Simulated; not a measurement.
# K8Hf4Br4I, r2SCAN: a self-consistent calculation at fixed positions

Program: an electronic-structure code (development build), plane waves with its own PAW datasets. The cell is a crystal's, with a point defect. It was generated, and needn't be a real material.

## Input

Lengths are in Å, energies in eV and positions fractional. Keys for the starting density, mixing and convergence are left out.

```yaml
crystal:
  lattice:
    - [9.472358, -0.051137, 0.027927]
    - [-0.04358, 8.097057, 0.02469]
    - [0.037688, -2.752007, 7.750491]
  atoms:
    - { symbol: K, position: [0.013489, 0.751884, 0.250069] }
    - { symbol: K, position: [0.512279, 0.77706, 0.256878] }
    - { symbol: K, position: [0.247887, 0.785221, 0.745616] }
    - { symbol: K, position: [0.760384, 0.790042, 0.750796] }
    - { symbol: K, position: [0.024034, 0.197785, 0.725687] }
    - { symbol: K, position: [0.498068, 0.246769, 0.791656] }
    - { symbol: K, position: [0.288467, 0.241185, 0.260276] }
    - { symbol: K, position: [0.759767, 0.258497, 0.229007] }
    - { symbol: Hf, position: [0.244965, 0.470678, 0.976118] }
    - { symbol: Hf, position: [0.76763, 0.50767, 0.013508] }
    - { symbol: Hf, position: [0.006637, 0.487902, 0.503552] }
    - { symbol: Hf, position: [0.520057, 0.503484, 0.484838] }
    - { symbol: Br, position: [0.006221, 0.997372, 0.999378] }
    - { symbol: Br, position: [0.502419, 0.009706, 0.007229] }
    - { symbol: Br, position: [0.274952, 0.995654, 0.510138] }
    - { symbol: Br, position: [0.761579, 0.004002, 0.507994] }
    - { symbol: I, position: [0.999091, 0.13807, 0.36582] }
kpoints:
  mp_grid: { grid: [2, 3, 3], shift: [0.5, 0.0, 0.0] }
magnetization:
  spin_polarized: false
scf:
  occupations: { method: fermi_dirac, width: 0.0105 }
  lower_state_search: "off"
hamiltonian:
  pseudopotentials: { kind: paw }
  xc: r2scan
basis:
  ecutwfc: 500
```

## Result

- Free energy: -93962.0155 eV per cell, -5527.1774 eV per atom (its zero depends on the PAW datasets)
- Energy extrapolated to zero smearing: -93962.0114 eV per cell
- Valence electrons: 221
- k-points at the start of the run: 9
- Spin: not polarised

Electrons near each atom are the smooth valence density's integral over a sphere (radii in Å: K 1.40, Hf 1.40, Br 1.40, I 1.40). The spheres may overlap, only waves up to 11 Å⁻¹ are summed, and the values aren't ionic charges.

| Atom | Electrons |
|---|---|
| K 1 | 7.92 |
| K 2 | 7.87 |
| K 3 | 7.88 |
| K 4 | 7.87 |
| K 5 | 7.96 |
| K 6 | 7.89 |
| K 7 | 7.92 |
| K 8 | 7.96 |
| Hf 9 | 23.68 |
| Hf 10 | 23.68 |
| Hf 11 | 23.72 |
| Hf 12 | 23.67 |
| Br 13 | 6.17 |
| Br 14 | 6.13 |
| Br 15 | 6.16 |
| Br 16 | 6.16 |
| I 17 | 15.39 |

Long-wave Fourier components of the smooth valence density, as its integral over the cell times exp(-iG·r), in electrons:

| h k l | d, Å | Re | Im |
|---|---|---|---|
| 1 0 0 | 9.472 | 18.2 | 0.74 |
| 0 0 1 | 7.759 | -9.70 | -11.7 |
| 0 1 0 | 7.638 | -53.3 | -16.8 |
| 0 1 -1 | 6.658 | 1.69 | 5.34 |
| 1 0 1 | 6.020 | -1.59 | -6.42 |
| 1 0 -1 | 5.985 | -15.9 | 5.78 |
| 1 -1 0 | 5.970 | 12.5 | 7.56 |
| 1 1 0 | 5.922 | 0.69 | -13.6 |
| 1 -1 1 | 5.479 | -3.44 | -15.5 |
| 1 1 -1 | 5.416 | 0.53 | 21.7 |
| 2 0 0 | 4.736 | 13.8 | -1.27 |
| 0 1 1 | 4.717 | -12.9 | 1.75 |
| 1 -1 -1 | 4.225 | -5.71 | -6.94 |
| 1 1 1 | 4.220 | -23.9 | 6.15 |

This state isn't known to be the ground state.
